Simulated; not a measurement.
# Y4F4S4, PBE: a self-consistent calculation at fixed positions

Program: an electronic-structure code (development build), plane waves with its own PAW datasets. The cell is disordered. It was generated, and needn't be a real material.

## Input

Lengths are in Å, energies in eV and positions fractional. Keys for the starting density, mixing and convergence are left out.

```yaml
crystal:
  lattice:
    - [6.348353, 0.474517, -0.613342]
    - [0.212346, 6.459959, 1.120725]
    - [-0.032317, -0.087796, 6.12146]
  atoms:
    - { symbol: "Y", position: [0.389794, 0.02348, 0.353996] }
    - { symbol: "Y", position: [0.762833, 0.550995, 0.652248] }
    - { symbol: F, position: [0.428776, 0.622038, 0.872] }
    - { symbol: F, position: [0.907688, 0.022943, 0.267086] }
    - { symbol: "Y", position: [0.664652, 0.041246, 0.878844] }
    - { symbol: "Y", position: [0.09755, 0.670822, 0.102773] }
    - { symbol: F, position: [0.436186, 0.428974, 0.327315] }
    - { symbol: F, position: [0.260948, 0.853575, 0.737986] }
    - { symbol: S, position: [0.270666, 0.306354, 0.917846] }
    - { symbol: S, position: [0.219893, 0.58148, 0.594405] }
    - { symbol: S, position: [0.0548, 0.134393, 0.666769] }
    - { symbol: S, position: [0.639087, 0.628192, 0.160287] }
kpoints:
  mp_grid: { grid: [3, 3, 3], shift: [0.5, 0.0, 0.5] }
magnetization:
  spin_polarized: false
scf:
  occupations: { method: fermi_dirac }
  lower_state_search: "off"
hamiltonian:
  pseudopotentials: { kind: paw }
  xc: pbe
basis:
  ecutwfc: 420
```

## Result

- Free energy: -22236.4263 eV per cell, -1853.0355 eV per atom (its zero depends on the PAW datasets)
- Energy extrapolated to zero smearing: -22236.2893 eV per cell
- Valence electrons: 96
- k-points at the start of the run: 14
- Spin: not polarised

Electrons near each atom are the smooth valence density's integral over a sphere (radii in Å: Y 1.40, F 0.96, S 1.32). The spheres may overlap, only waves up to 11 Å⁻¹ are summed, and the values aren't ionic charges.

| Atom | Electrons |
|---|---|
| Y 1 | 8.66 |
| Y 2 | 8.67 |
| F 3 | 6.73 |
| F 4 | 6.60 |
| Y 5 | 8.73 |
| Y 6 | 8.66 |
| F 7 | 6.66 |
| F 8 | 6.71 |
| S 9 | 5.24 |
| S 10 | 5.24 |
| S 11 | 5.12 |
| S 12 | 5.22 |

Long-wave Fourier components of the smooth valence density, as its integral over the cell times exp(-iG·r), in electrons:

| h k l | d, Å | Re | Im |
|---|---|---|---|
| 0 1 0 | 6.442 | -1.68 | 10.8 |
| 1 0 0 | 6.326 | -8.44 | -10.3 |
| 0 0 1 | 6.005 | 3.44 | 5.02 |
| 0 1 1 | 4.812 | -3.29 | 2.22 |
| 1 1 0 | 4.775 | 8.62 | 3.16 |
| 1 0 -1 | 4.637 | -2.07 | 1.40 |
| 1 -1 0 | 4.290 | 2.27 | 1.52 |
| 1 0 1 | 4.119 | 0.04 | 0.96 |
| 0 1 -1 | 4.066 | 2.74 | 7.80 |
| 1 -1 -1 | 3.857 | 2.08 | 17.1 |
| 1 1 1 | 3.803 | 11.3 | 10.8 |
| 1 1 -1 | 3.676 | -9.88 | 8.98 |
| 0 2 0 | 3.221 | 18.0 | -16.2 |
| 1 -1 1 | 3.212 | -5.50 | -0.31 |

This state isn't known to be the ground state.
